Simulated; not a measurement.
# Bi2IO4Lu, PBE: a self-consistent calculation at fixed positions

Program: an electronic-structure code (development build), plane waves with its own PAW datasets. The cell is strained, with displaced atoms. It was generated, and needn't be a real material.

## Input

Lengths are in Å, energies in eV and positions fractional. Keys for the starting density, mixing and convergence are left out.

```yaml
crystal:
  lattice:
    - [3.874974, 0.004766, 0.004338]
    - [0.004766, 3.819738, 0.050778]
    - [0.010694, 0.125185, 9.580895]
  atoms:
    - { symbol: Bi, position: [0.503169, 0.495138, 0.740068] }
    - { symbol: Bi, position: [0.502459, 0.471032, 0.266751] }
    - { symbol: I, position: [0.049488, 0.039749, 0.499654] }
    - { symbol: O, position: [0.565286, 0.94052, 0.874492] }
    - { symbol: O, position: [0.990046, 0.523437, 0.857278] }
    - { symbol: O, position: [0.460945, 0.003507, 0.124924] }
    - { symbol: O, position: [0.948206, 0.430431, 0.14851] }
    - { symbol: Lu, position: [0.021727, 0.928056, 0.984844] }
kpoints:
  mp_grid: { grid: [5, 5, 2], shift: [0.5, 0.0, 0.5] }
magnetization:
  spin_polarized: false
scf:
  occupations: { method: fermi_dirac }
  lower_state_search: "off"
hamiltonian:
  pseudopotentials: { kind: paw }
  xc: pbe
basis:
  ecutwfc: 420
```

## Result

- Free energy: -49311.0873 eV per cell, -6163.8859 eV per atom (its zero depends on the PAW datasets)
- Energy extrapolated to zero smearing: -49311.0872 eV per cell
- Valence electrons: 96
- k-points at the start of the run: 25
- Spin: not polarised

Electrons near each atom are the smooth valence density's integral over a sphere (radii in Å: Bi 1.40, I 1.40, O 0.95, Lu 1.40). The spheres may overlap, only waves up to 11 Å⁻¹ are summed, and the values aren't ionic charges.

| Atom | Electrons |
|---|---|
| Bi 1 | 12.73 |
| Bi 2 | 12.76 |
| I 3 | 15.14 |
| O 4 | 5.74 |
| O 5 | 5.77 |
| O 6 | 5.64 |
| O 7 | 5.67 |
| Lu 8 | 23.26 |

Long-wave Fourier components of the smooth valence density, as its integral over the cell times exp(-iG·r), in electrons:

| h k l | d, Å | Re | Im |
|---|---|---|---|
| 0 0 1 | 9.578 | 20.8 | 2.09 |
| 0 0 2 | 4.789 | 9.46 | 4.97 |
| 1 0 0 | 3.875 | 11.7 | -3.32 |
| 0 1 0 | 3.819 | 10.2 | 3.76 |
| 1 0 1 | 3.595 | 7.40 | 4.69 |
| 1 0 -1 | 3.589 | 9.54 | 0.69 |
| 0 1 1 | 3.580 | 2.56 | 12.6 |
| 0 1 -1 | 3.515 | 14.0 | 10.6 |
| 0 0 3 | 3.193 | -4.72 | 5.13 |
| 0 1 2 | 3.025 | 37.4 | 8.47 |
| 1 0 2 | 3.016 | 38.5 | -3.03 |
| 1 0 -2 | 3.009 | 41.0 | -9.28 |
| 0 1 -2 | 2.948 | 47.3 | 5.30 |
| 1 1 0 | 2.723 | 21.6 | -1.95 |

This state isn't known to be the ground state.
